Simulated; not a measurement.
# Y2BaNiPb5, r2SCAN: a self-consistent calculation at fixed positions

Program: an electronic-structure code (development build), plane waves with its own PAW datasets. The cell is a known structure type with other elements put in, at an estimated volume. It was generated, and needn't be a real material.

## Input

Lengths are in Å, energies in eV and positions fractional. Keys for the starting density, mixing and convergence are left out.

```yaml
crystal:
  lattice:
    - [0.0, 7.082923, 0.0]
    - [4.62197, 0.0, 0.0]
    - [2.310985, 3.541462, -6.969218]
  atoms:
    - { symbol: "Y", position: [0.7022, 0.2022, 0.5956] }
    - { symbol: "Y", position: [0.2978, 0.7978, 0.4044] }
    - { symbol: Ba, position: [0.0, 0.0, 0.0] }
    - { symbol: Ni, position: [0.5, 0.5, 0.0] }
    - { symbol: Pb, position: [0.1103, 0.3504, 0.2992] }
    - { symbol: Pb, position: [0.5905, 0.3504, 0.2992] }
    - { symbol: Pb, position: [0.8897, 0.6496, 0.7008] }
    - { symbol: Pb, position: [0.4095, 0.6496, 0.7008] }
    - { symbol: Pb, position: [0.5, 0.0, 0.0] }
kpoints:
  mp_grid: { grid: [3, 4, 3], shift: [0.0, 0.5, 0.0] }
magnetization:
  spin_polarized: false
scf:
  occupations: { method: fermi_dirac }
  lower_state_search: "off"
hamiltonian:
  pseudopotentials: { kind: paw }
  xc: r2scan
basis:
  ecutwfc: 500
```

## Result

- Free energy: -79133.4384 eV per cell, -8792.6043 eV per atom (its zero depends on the PAW datasets)
- Energy extrapolated to zero smearing: -79133.3589 eV per cell
- Valence electrons: 120
- k-points at the start of the run: 12
- Spin: not polarised

Electrons near each atom are the smooth valence density's integral over a sphere (radii in Å: Y 1.40, Ba 1.40, Ni 1.38, Pb 1.40). The spheres may overlap, only waves up to 11 Å⁻¹ are summed, and the values aren't ionic charges.

| Atom | Electrons |
|---|---|
| Y 1 | 9.21 |
| Y 2 | 9.21 |
| Ba 3 | 7.39 |
| Ni 4 | 18.10 |
| Pb 5 | 12.30 |
| Pb 6 | 12.30 |
| Pb 7 | 12.30 |
| Pb 8 | 12.30 |
| Pb 9 | 12.47 |

Long-wave Fourier components of the smooth valence density, as its integral over the cell times exp(-iG·r), in electrons:

| h k l | d, Å | Re | Im |
|---|---|---|---|
| 0 0 1 | 6.969 | 6.81 | 0.00 |
| 1 0 1 | 6.314 | -28.3 | 0.00 |
| 1 0 0 | 6.314 | -28.3 | 0.00 |
| 0 1 0 | 4.387 | -19.4 | 0.00 |
| 0 1 1 | 4.387 | -19.4 | 0.00 |
| 1 0 2 | 3.885 | -6.76 | 0.00 |
| 1 0 -1 | 3.885 | -6.76 | 0.00 |
| 1 1 1 | 3.871 | -0.52 | 0.00 |
| 1 -1 0 | 3.871 | -0.52 | 0.00 |
| 2 0 1 | 3.542 | 5.41 | 0.00 |
| 0 0 2 | 3.485 | 3.70 | 0.00 |
| 1 1 0 | 3.384 | 19.4 | 0.00 |
| 1 1 2 | 3.384 | 19.3 | 0.00 |
| 1 -1 1 | 3.384 | 19.4 | 0.00 |

This state isn't known to be the ground state.
